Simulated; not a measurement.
# S4Sn2Nb2, r2SCAN: a self-consistent calculation at fixed positions

Program: an electronic-structure code (development build), plane waves with its own PAW datasets. The cell is a crystal's, with a point defect. It was generated, and needn't be a real material. It carries a charge of +1 e.

## Input

Lengths are in Å, energies in eV and positions fractional. Keys for the starting density, mixing and convergence are left out.

```yaml
crystal:
  lattice:
    - [3.333788, 0.11759, -0.095414]
    - [-1.565058, 2.709975, 0.038251]
    - [-0.498596, -0.057055, 17.426358]
  atoms:
    - { symbol: S, position: [0.977103, 0.988628, 0.159078] }
    - { symbol: S, position: [0.980313, 0.982197, 0.666185] }
    - { symbol: S, position: [0.044174, 0.006834, 0.335268] }
    - { symbol: S, position: [4.7e-05, 0.006513, 0.83835] }
    - { symbol: Sn, position: [0.339327, 0.626336, 0.246024] }
    - { symbol: Nb, position: [0.619237, 0.31955, 0.74997] }
    - { symbol: Nb, position: [0.021674, 0.002669, 0.003407] }
    - { symbol: Sn, position: [0.023955, 0.037951, 0.503535] }
kpoints:
  mp_grid: { grid: [6, 6, 1], shift: [0.5, 0.5, 0.5] }
magnetization:
  spin_polarized: false
scf:
  occupations: { method: gaussian, width: 0.0574 }
  lower_state_search: "off"
hamiltonian:
  pseudopotentials: { kind: paw }
  xc: r2scan
total_charge: 1
basis:
  ecutwfc: 500
```

## Result

- Free energy: -24840.0038 eV per cell, -3105.0005 eV per atom (its zero depends on the PAW datasets)
- Energy extrapolated to zero smearing: -24839.9996 eV per cell
- Valence electrons: 77
- k-points at the start of the run: 18
- Spin: not polarised

Electrons near each atom are the smooth valence density's integral over a sphere (radii in Å: S 1.32, Sn 1.40, Nb 1.40). The spheres may overlap, only waves up to 11 Å⁻¹ are summed, and the values aren't ionic charges.

| Atom | Electrons |
|---|---|
| S 1 | 5.59 |
| S 2 | 5.61 |
| S 3 | 5.53 |
| S 4 | 5.52 |
| Sn 5 | 12.67 |
| Nb 6 | 11.65 |
| Nb 7 | 10.81 |
| Sn 8 | 11.99 |

Long-wave Fourier components of the smooth valence density, as the integral over the cell of the density times exp(-iG·r), in electrons:

| h k l | d, Å | Re | Im |
|---|---|---|---|
| 0 0 1 | 17.405 | -0.35 | -0.87 |
| 0 0 2 | 8.702 | -9.99 | -1.75 |
| 0 0 3 | 5.802 | -1.89 | 0.71 |
| 0 0 4 | 4.351 | 29.6 | -0.83 |
| 0 0 5 | 3.481 | -1.16 | -0.92 |
| 1 0 0 | 2.943 | 15.2 | -4.36 |
| 1 0 -1 | 2.927 | 10.5 | 1.03 |
| 0 0 6 | 2.901 | 10.1 | -3.02 |
| 1 0 1 | 2.877 | -13.0 | 0.04 |
| 1 0 -2 | 2.833 | 17.3 | 0.76 |
| 0 1 0 | 2.763 | 14.4 | -1.80 |
| 1 -1 0 | 2.762 | 18.7 | 1.24 |
| 1 -1 -1 | 2.747 | -14.2 | -0.70 |
| 1 0 2 | 2.744 | 18.2 | -0.11 |

This state isn't known to be the ground state.
